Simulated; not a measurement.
# F6KVCs2, a composed functional: a self-consistent calculation at fixed positions

Program: an electronic-structure code (development build), plane waves with its own PAW datasets. The cell matches entry 1534152 of the Crystallography Open Database, at 1.003 times its volume per atom.

## Input

Lengths are in Å, energies in eV and positions fractional. Keys for the starting density, mixing and convergence are left out.

```yaml
crystal:
  lattice:
    - [0.0, 4.527857, 4.527857]
    - [4.527857, 0.0, 4.527857]
    - [4.527857, 4.527857, 0.0]
  atoms:
    - { symbol: F, position: [0.785, 0.215, 0.215] }
    - { symbol: F, position: [0.215, 0.785, 0.215] }
    - { symbol: F, position: [0.215, 0.785, 0.785] }
    - { symbol: F, position: [0.785, 0.215, 0.785] }
    - { symbol: F, position: [0.215, 0.215, 0.785] }
    - { symbol: F, position: [0.785, 0.785, 0.215] }
    - { symbol: K, position: [0.5, 0.5, 0.5] }
    - { symbol: V, position: [0.0, 0.0, 0.0] }
    - { symbol: Cs, position: [0.25, 0.25, 0.25] }
    - { symbol: Cs, position: [0.75, 0.75, 0.75] }
kpoints:
  mp_grid: { grid: [2, 2, 2], shift: [0, 0, 0] }
magnetization:
  spin_polarized: false
scf:
  occupations: { method: fermi_dirac }
hamiltonian:
  pseudopotentials: { kind: paw }
  xc: { preset: r2scan0, exx: 0.094 }
basis:
  ecutwfc: 500
```

## Result

The hybrid ran on the mesh above. Its free energy and density were then corrected to a 4×4×4 mesh, by adding the change that an r2SCAN run showed between the two meshes.

- Free energy: -20701.1167 eV per cell, -2070.1117 eV per atom (its zero depends on the PAW datasets)
- Valence electrons: 82
- k-points at the start of the run: 3
- Spin: not polarised

Electrons near each atom are the smooth valence density's integral over a sphere (radii in Å: F 0.96, K 1.40, V 1.40, Cs 1.40). The spheres may overlap, only waves up to 11 Å⁻¹ are summed, and the values aren't ionic charges.

| Atom | Electrons |
|---|---|
| F 1 | 6.75 |
| F 2 | 6.75 |
| F 3 | 6.75 |
| F 4 | 6.75 |
| F 5 | 6.75 |
| F 6 | 6.75 |
| K 7 | 7.88 |
| V 8 | 12.88 |
| Cs 9 | 6.69 |
| Cs 10 | 6.69 |

Long-wave Fourier components of the smooth valence density, as its integral over the cell times exp(-iG·r), in electrons:

| h k l | d, Å | Re | Im |
|---|---|---|---|
| 0 0 1 | 5.228 | 12.2 | 0.00 |
| 0 1 0 | 5.228 | 12.2 | 0.00 |
| 1 0 0 | 5.228 | 12.2 | 0.00 |
| 1 1 1 | 5.228 | 12.2 | 0.00 |
| 0 1 1 | 4.528 | 20.2 | 0.00 |
| 1 0 1 | 4.528 | 20.2 | 0.00 |
| 1 1 0 | 4.528 | 20.2 | 0.00 |
| 0 1 -1 | 3.202 | 11.3 | 0.00 |
| 1 0 -1 | 3.202 | 11.3 | 0.00 |
| 1 1 2 | 3.202 | 11.3 | 0.00 |
| 1 -1 0 | 3.202 | 11.3 | 0.00 |
| 1 2 1 | 3.202 | 11.3 | 0.00 |
| 2 1 1 | 3.202 | 11.3 | 0.00 |
| 0 1 2 | 2.730 | 1.15 | 0.00 |

This state isn't known to be the ground state.
